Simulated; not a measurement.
# Si4Co4Dy2, a composed functional: a self-consistent calculation at fixed positions

Program: an electronic-structure code (development build), plane waves with its own PAW datasets. The cell is a slab in vacuum. It was generated, and needn't be a real material.

## Input

Lengths are in Å, energies in eV and positions fractional. Keys for the starting density, mixing and convergence are left out.

```yaml
crystal:
  lattice:
    - [3.838541, 0.0, 0.0]
    - [1.91899, 5.090984, 0.0]
    - [0.0, 0.0, 19.886694]
  atoms:
    - { symbol: Si, position: [0.426434, 0.109827, 0.092393] }
    - { symbol: Si, position: [0.551291, 0.838556, 0.278534] }
    - { symbol: Si, position: [0.659885, 0.689842, 0.046846] }
    - { symbol: Si, position: [0.766526, 0.416072, 0.233434] }
    - { symbol: Co, position: [0.270192, 0.475336, 0.024908] }
    - { symbol: Co, position: [0.40935, 0.189455, 0.209181] }
    - { symbol: Co, position: [0.811118, 0.331654, 0.116914] }
    - { symbol: Co, position: [0.929501, 0.051234, 0.303339] }
    - { symbol: Dy, position: [0.102018, 0.7541, 0.161093] }
    - { symbol: Dy, position: [0.228444, 0.498307, 0.348795] }
kpoints:
  mp_grid: { grid: [5, 4, 1], shift: [0.5, 0.5, 0.0] }
magnetization:
  spin_polarized: false
scf:
  occupations: { method: fermi_dirac }
  lower_state_search: "off"
hamiltonian:
  pseudopotentials: { kind: paw }
  xc:
    exchange: { pbe: { weight: 1.0, kappa: 0.959, mu: 0.2402 } }
    correlation: { pbe: { weight: 1.0, beta: 0.0545 } }
basis:
  ecutwfc: 420
```

## Result

- Free energy: -44398.2455 eV per cell, -4439.8246 eV per atom (its zero depends on the PAW datasets)
- Energy extrapolated to zero smearing: -44397.3706 eV per cell
- Valence electrons: 124
- k-points at the start of the run: 10
- Spin: not polarised

Electrons near each atom are the smooth valence density's integral over a sphere (radii in Å: Si 1.40, Co 1.39, Dy 1.40). The spheres may overlap, only waves up to 11 Å⁻¹ are summed, and the values aren't ionic charges.

| Atom | Electrons |
|---|---|
| Si 1 | 3.77 |
| Si 2 | 3.84 |
| Si 3 | 3.66 |
| Si 4 | 3.89 |
| Co 5 | 16.72 |
| Co 6 | 17.13 |
| Co 7 | 17.08 |
| Co 8 | 16.88 |
| Dy 9 | 18.03 |
| Dy 10 | 17.92 |

Long-wave Fourier components of the smooth valence density, as its integral over the cell times exp(-iG·r), in electrons:

| h k l | d, Å | Re | Im |
|---|---|---|---|
| 0 0 1 | 19.887 | 33.7 | -89.9 |
| 0 0 2 | 9.943 | -27.0 | -23.2 |
| 0 0 3 | 6.629 | 8.63 | -6.75 |
| 0 1 0 | 5.091 | -18.1 | -16.3 |
| 0 0 4 | 4.972 | -10.9 | -15.9 |
| 0 1 1 | 4.932 | -26.4 | -3.49 |
| 0 1 -1 | 4.932 | -0.79 | -6.14 |
| 0 1 2 | 4.532 | -28.5 | 7.99 |
| 0 1 -2 | 4.532 | -20.4 | 3.52 |
| 0 1 3 | 4.038 | -13.1 | 23.9 |
| 0 1 -3 | 4.038 | -17.2 | -27.3 |
| 0 0 5 | 3.977 | -0.66 | 18.4 |
| 1 0 0 | 3.592 | 13.8 | -22.0 |
| 1 1 0 | 3.592 | 14.3 | 34.2 |

This state isn't known to be the ground state.
